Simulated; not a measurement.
# Sn3O4F3As, PBE: a self-consistent calculation at fixed positions

Program: an electronic-structure code (development build), plane waves with its own PAW datasets. The cell is a known structure type with other elements put in, then strained and with its atoms displaced. It was generated, and needn't be a real material.

## Input

Lengths are in Å, energies in eV and positions fractional. Keys for the starting density, mixing and convergence are left out.

```yaml
crystal:
  lattice:
    - [6.079418, 3.601819, 1.517315]
    - [-5.920168, 3.261625, 1.658389]
    - [-0.214991, -6.881571, 1.62756]
  atoms:
    - { symbol: Sn, position: [0.645205, 0.635278, 0.279281] }
    - { symbol: Sn, position: [0.270543, 0.633166, 0.622084] }
    - { symbol: Sn, position: [0.630227, 0.270017, 0.626475] }
    - { symbol: O, position: [0.185708, 0.182306, 0.97683] }
    - { symbol: O, position: [0.977265, 0.171543, 0.183455] }
    - { symbol: O, position: [0.183449, 0.981015, 0.18402] }
    - { symbol: F, position: [0.37729, 0.496686, 0.837565] }
    - { symbol: F, position: [0.825098, 0.361623, 0.477781] }
    - { symbol: F, position: [0.480252, 0.827237, 0.353698] }
    - { symbol: O, position: [0.654401, 0.653091, 0.660726] }
    - { symbol: As, position: [0.000215, 0.004308, 0.004634] }
kpoints:
  mp_grid: { grid: [4, 4, 4], shift: [0.0, 0.0, 0.0] }
magnetization:
  spin_polarized: false
scf:
  occupations: { method: tetrahedron }
  lower_state_search: "off"
hamiltonian:
  pseudopotentials: { kind: paw }
  xc: pbe
basis:
  ecutwfc: 420
```

## Result

- Free energy: -27620.2596 eV per cell, -2510.9327 eV per atom (its zero depends on the PAW datasets)
- Valence electrons: 102
- k-points at the start of the run: 36
- Spin: not polarised

Electrons near each atom are the smooth valence density's integral over a sphere (radii in Å: Sn 1.40, O 0.95, F 0.96, As 1.40). The spheres may overlap, only waves up to 11 Å⁻¹ are summed, and the values aren't ionic charges.

| Atom | Electrons |
|---|---|
| Sn 1 | 12.00 |
| Sn 2 | 12.02 |
| Sn 3 | 12.07 |
| O 4 | 6.00 |
| O 5 | 6.08 |
| O 6 | 6.15 |
| F 7 | 6.71 |
| F 8 | 6.69 |
| F 9 | 6.68 |
| O 10 | 5.80 |
| As 11 | 19.57 |

Long-wave Fourier components of the smooth valence density, as its integral over the cell times exp(-iG·r), in electrons:

| h k l | d, Å | Re | Im |
|---|---|---|---|
| 1 0 -1 | 6.109 | 18.8 | -7.54 |
| 1 -1 0 | 5.991 | 19.1 | 7.62 |
| 0 1 -1 | 5.817 | 19.4 | 8.68 |
| 0 1 0 | 4.365 | -3.50 | 0.94 |
| 0 0 1 | 4.364 | -4.61 | -0.93 |
| 1 0 0 | 4.337 | -4.08 | 1.25 |
| 1 -1 -1 | 3.605 | 31.2 | 9.29 |
| 2 -1 -1 | 3.541 | -2.17 | -19.7 |
| 1 1 -1 | 3.501 | 29.2 | -9.47 |
| 1 -1 1 | 3.454 | 30.3 | -7.56 |
| 1 1 -2 | 3.433 | -0.43 | 23.3 |
| 1 -2 1 | 3.370 | 0.09 | 20.3 |
| 1 0 -2 | 3.079 | 18.9 | 2.64 |
| 2 0 -2 | 3.055 | 18.9 | -1.84 |

This state isn't known to be the ground state.
